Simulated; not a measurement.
# Ge2O8Cd2Li4, a composed functional: a self-consistent calculation at fixed positions

Program: an electronic-structure code (development build), plane waves with its own PAW datasets. The cell is strained, with displaced atoms. It was generated, and needn't be a real material. It carries a charge of -1 e.

## Input

Lengths are in Å, energies in eV and positions fractional. Keys for the starting density, mixing and convergence are left out.

```yaml
crystal:
  lattice:
    - [6.805731, 0.008358, 0.096026]
    - [0.006885, 5.682673, 0.01995]
    - [0.074189, 0.01871, 5.198973]
  atoms:
    - { symbol: Ge, position: [0.488165, 0.188981, 0.933963] }
    - { symbol: Ge, position: [0.978782, 0.815799, 0.477668] }
    - { symbol: O, position: [0.493816, 0.152174, 0.388268] }
    - { symbol: O, position: [0.027689, 0.770828, 0.88621] }
    - { symbol: O, position: [0.267527, 0.306322, 0.93263] }
    - { symbol: O, position: [0.221495, 0.685627, 0.379437] }
    - { symbol: O, position: [0.695905, 0.332053, 0.920438] }
    - { symbol: O, position: [0.791077, 0.672439, 0.389383] }
    - { symbol: Cd, position: [0.009649, 0.199105, 0.971766] }
    - { symbol: Cd, position: [0.492721, 0.774403, 0.493151] }
    - { symbol: Li, position: [0.271045, 0.305388, 0.514683] }
    - { symbol: Li, position: [0.240701, 0.639033, 0.009412] }
    - { symbol: Li, position: [0.746924, 0.343353, 0.506151] }
    - { symbol: Li, position: [0.753055, 0.674884, 0.967564] }
    - { symbol: O, position: [0.998172, 0.158767, 0.433757] }
    - { symbol: O, position: [0.500072, 0.838409, 0.961798] }
kpoints:
  mp_grid: { grid: [3, 3, 4], shift: [0.5, 0.0, 0.0] }
magnetization:
  spin_polarized: false
scf:
  occupations: { method: fermi_dirac }
  lower_state_search: "off"
hamiltonian:
  pseudopotentials: { kind: paw }
  xc: { exchange: { pbe: 0.89, rpbe: 0.11 }, correlation: vwn5 }
total_charge: -1
basis:
  ecutwfc: 420
```

## Result

- Free energy: -30714.2096 eV per cell, -1919.6381 eV per atom (its zero depends on the PAW datasets)
- Energy extrapolated to zero smearing: -30714.1827 eV per cell
- Valence electrons: 129
- k-points at the start of the run: 19
- Spin: not polarised

Electrons near each atom are the smooth valence density's integral over a sphere (radii in Å: Ge 1.40, O 0.95, Cd 1.40, Li 1.40). The spheres may overlap, only waves up to 11 Å⁻¹ are summed, and the values aren't ionic charges.

| Atom | Electrons |
|---|---|
| Ge 1 | 14.75 |
| Ge 2 | 14.34 |
| O 3 | 5.63 |
| O 4 | 5.64 |
| O 5 | 6.00 |
| O 6 | 5.75 |
| O 7 | 5.87 |
| O 8 | 5.93 |
| Cd 9 | 19.01 |
| Cd 10 | 18.91 |
| Li 11 | 3.34 |
| Li 12 | 4.02 |
| Li 13 | 3.20 |
| Li 14 | 3.40 |
| O 15 | 5.65 |
| O 16 | 5.64 |

Long-wave Fourier components of the smooth valence density, as the integral over the cell of the density times exp(-iG·r), in electrons:

| h k l | d, Å | Re | Im |
|---|---|---|---|
| 1 0 0 | 6.804 | -0.47 | -2.77 |
| 0 1 0 | 5.683 | 13.2 | 1.34 |
| 0 0 1 | 5.197 | 0.69 | 2.69 |
| 1 1 0 | 4.366 | -1.67 | -6.93 |
| 1 -1 0 | 4.356 | 2.83 | 4.13 |
| 1 0 1 | 4.188 | 5.61 | -5.19 |
| 1 0 -1 | 4.075 | 5.23 | -1.99 |
| 0 1 1 | 3.849 | 9.03 | -40.3 |
| 0 1 -1 | 3.822 | -10.7 | -41.3 |
| 2 0 0 | 3.402 | 42.6 | 1.48 |
| 1 1 1 | 3.383 | -3.30 | 0.29 |
| 1 -1 1 | 3.360 | 1.47 | 0.08 |
| 1 -1 -1 | 3.318 | -3.16 | -1.91 |
| 1 1 -1 | 3.305 | -1.72 | 0.34 |

This state isn't known to be the ground state.
